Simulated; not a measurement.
# Cr2Er4N6, a composed functional: a self-consistent calculation at fixed positions

Program: an electronic-structure code (development build), plane waves with its own PAW datasets. The cell is a known structure type with other elements put in, at an estimated volume. It was generated, and needn't be a real material.

## Input

Lengths are in Å, energies in eV and positions fractional. Keys for the starting density, mixing and convergence are left out.

```yaml
crystal:
  lattice:
    - [5.510103, 0.0, 0.0]
    - [2.489388, 5.097001, 0.0]
    - [2.349576, 0.938696, 5.742694]
  atoms:
    - { symbol: Cr, position: [0.14697, 0.44012, 0.80981] }
    - { symbol: Cr, position: [0.85303, 0.55988, 0.19019] }
    - { symbol: Er, position: [0.58797, 0.68437, 0.67601] }
    - { symbol: Er, position: [0.41203, 0.31563, 0.32399] }
    - { symbol: Er, position: [0.15483, 0.95071, 0.19622] }
    - { symbol: Er, position: [0.84517, 0.04929, 0.80378] }
    - { symbol: "N", position: [0.3941, 0.1319, 0.7533] }
    - { symbol: "N", position: [0.6059, 0.8681, 0.2467] }
    - { symbol: "N", position: [0.0949, 0.6718, 0.5725] }
    - { symbol: "N", position: [0.9051, 0.3282, 0.4275] }
    - { symbol: "N", position: [0.1901, 0.604, 0.0074] }
    - { symbol: "N", position: [0.8099, 0.396, 0.9926] }
kpoints:
  mp_grid: { grid: [4, 4, 3], shift: [0.5, 0.0, 0.0] }
magnetization:
  spin_polarized: false
scf:
  occupations: { method: gaussian, width: 0.0147 }
  lower_state_search: "off"
hamiltonian:
  pseudopotentials: { kind: paw }
  xc: { exchange: slater, correlation: pbe }
basis:
  ecutwfc: 420
```

## Result

- Free energy: -55946.1953 eV per cell, -4662.1829 eV per atom (its zero depends on the PAW datasets)
- Energy extrapolated to zero smearing: -55946.1864 eV per cell
- Valence electrons: 146
- k-points at the start of the run: 24
- Spin: not polarised

Electrons near each atom are the smooth valence density's integral over a sphere (radii in Å: Cr 1.40, Er 1.40, N 1.02). The spheres may overlap, only waves up to 11 Å⁻¹ are summed, and the values aren't ionic charges.

| Atom | Electrons |
|---|---|
| Cr 1 | 15.63 |
| Cr 2 | 15.63 |
| Er 3 | 20.11 |
| Er 4 | 20.11 |
| Er 5 | 20.10 |
| Er 6 | 20.10 |
| N 7 | 4.84 |
| N 8 | 4.84 |
| N 9 | 4.88 |
| N 10 | 4.88 |
| N 11 | 4.87 |
| N 12 | 4.87 |

Long-wave Fourier components of the smooth valence density, as its integral over the cell times exp(-iG·r), in electrons:

| h k l | d, Å | Re | Im |
|---|---|---|---|
| 0 0 1 | 5.743 | 5.59 | 0.00 |
| 0 1 0 | 5.030 | -6.86 | 0.00 |
| 1 0 0 | 4.748 | 7.09 | 0.00 |
| 1 1 1 | 4.416 | 0.82 | 0.00 |
| 1 1 0 | 4.346 | -1.59 | 0.00 |
| 1 0 1 | 4.308 | 1.34 | 0.00 |
| 0 1 1 | 4.128 | -1.02 | 0.00 |
| 0 1 -1 | 3.513 | 13.2 | 0.00 |
| 1 0 -1 | 3.236 | 36.5 | 0.00 |
| 1 1 2 | 3.011 | -29.9 | 0.00 |
| 1 -1 0 | 2.951 | 14.7 | 0.00 |
| 1 1 -1 | 2.946 | 8.56 | 0.00 |
| 0 0 2 | 2.871 | -48.1 | 0.00 |
| 1 0 2 | 2.840 | 8.62 | 0.00 |

This state isn't known to be the ground state.
